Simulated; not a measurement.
# CoCeGe3, PBE: a self-consistent calculation at fixed positions

Program: an electronic-structure code (development build), plane waves with its own PAW datasets. The cell is strained, with displaced atoms. It was generated, and needn't be a real material.

## Input

Lengths are in Å, energies in eV and positions fractional. Keys for the starting density, mixing and convergence are left out.

```yaml
crystal:
  lattice:
    - [0.01579, 4.389066, 0.014976]
    - [4.154458, 0.01579, -0.091122]
    - [2.188814, 2.185386, -4.881663]
  atoms:
    - { symbol: Co, position: [0.069482, 0.027468, 0.008911] }
    - { symbol: Ce, position: [0.384048, 0.36443, 0.345561] }
    - { symbol: Ge, position: [0.805121, 0.841209, 0.469658] }
    - { symbol: Ge, position: [0.615107, 0.063127, 0.813228] }
    - { symbol: Ge, position: [0.065139, 0.604603, 0.806426] }
kpoints:
  mp_grid: { grid: [5, 5, 4], shift: [0.5, 0.0, 0.5] }
magnetization:
  spin_polarized: false
scf:
  occupations: { method: gaussian, width: 0.0177 }
  lower_state_search: "off"
hamiltonian:
  pseudopotentials: { kind: paw }
  xc: pbe
basis:
  ecutwfc: 420
```

## Result

- Free energy: -24588.6672 eV per cell, -4917.7334 eV per atom (its zero depends on the PAW datasets)
- Energy extrapolated to zero smearing: -24588.6666 eV per cell
- Valence electrons: 71
- k-points at the start of the run: 50
- Spin: not polarised

Electrons near each atom are the smooth valence density's integral over a sphere (radii in Å: Co 1.39, Ce 1.40, Ge 1.40). The spheres may overlap, only waves up to 11 Å⁻¹ are summed, and the values aren't ionic charges.

| Atom | Electrons |
|---|---|
| Co 1 | 17.16 |
| Ce 2 | 9.41 |
| Ge 3 | 13.29 |
| Ge 4 | 13.24 |
| Ge 5 | 13.25 |

Long-wave Fourier components of the smooth valence density, as its integral over the cell times exp(-iG·r), in electrons:

| h k l | d, Å | Re | Im |
|---|---|---|---|
| 0 0 1 | 4.840 | 7.53 | 12.4 |
| 1 0 0 | 4.008 | 13.6 | 2.81 |
| 1 0 1 | 3.986 | 7.75 | -7.90 |
| 0 1 1 | 3.877 | 6.60 | -5.22 |
| 0 1 0 | 3.757 | 17.0 | 4.39 |
| 1 1 1 | 3.027 | 1.72 | -18.9 |
| 1 -1 0 | 3.005 | 7.60 | -0.97 |
| 1 0 -1 | 2.609 | 11.9 | -13.2 |
| 0 1 2 | 2.603 | 14.6 | 3.84 |
| 1 1 2 | 2.598 | -6.83 | -21.4 |
| 1 -1 -1 | 2.595 | -4.66 | 16.4 |
| 1 0 2 | 2.591 | 9.17 | 0.35 |
| 1 1 0 | 2.537 | -3.98 | 19.0 |
| 1 -1 1 | 2.512 | -5.84 | -24.5 |

This state isn't known to be the ground state.
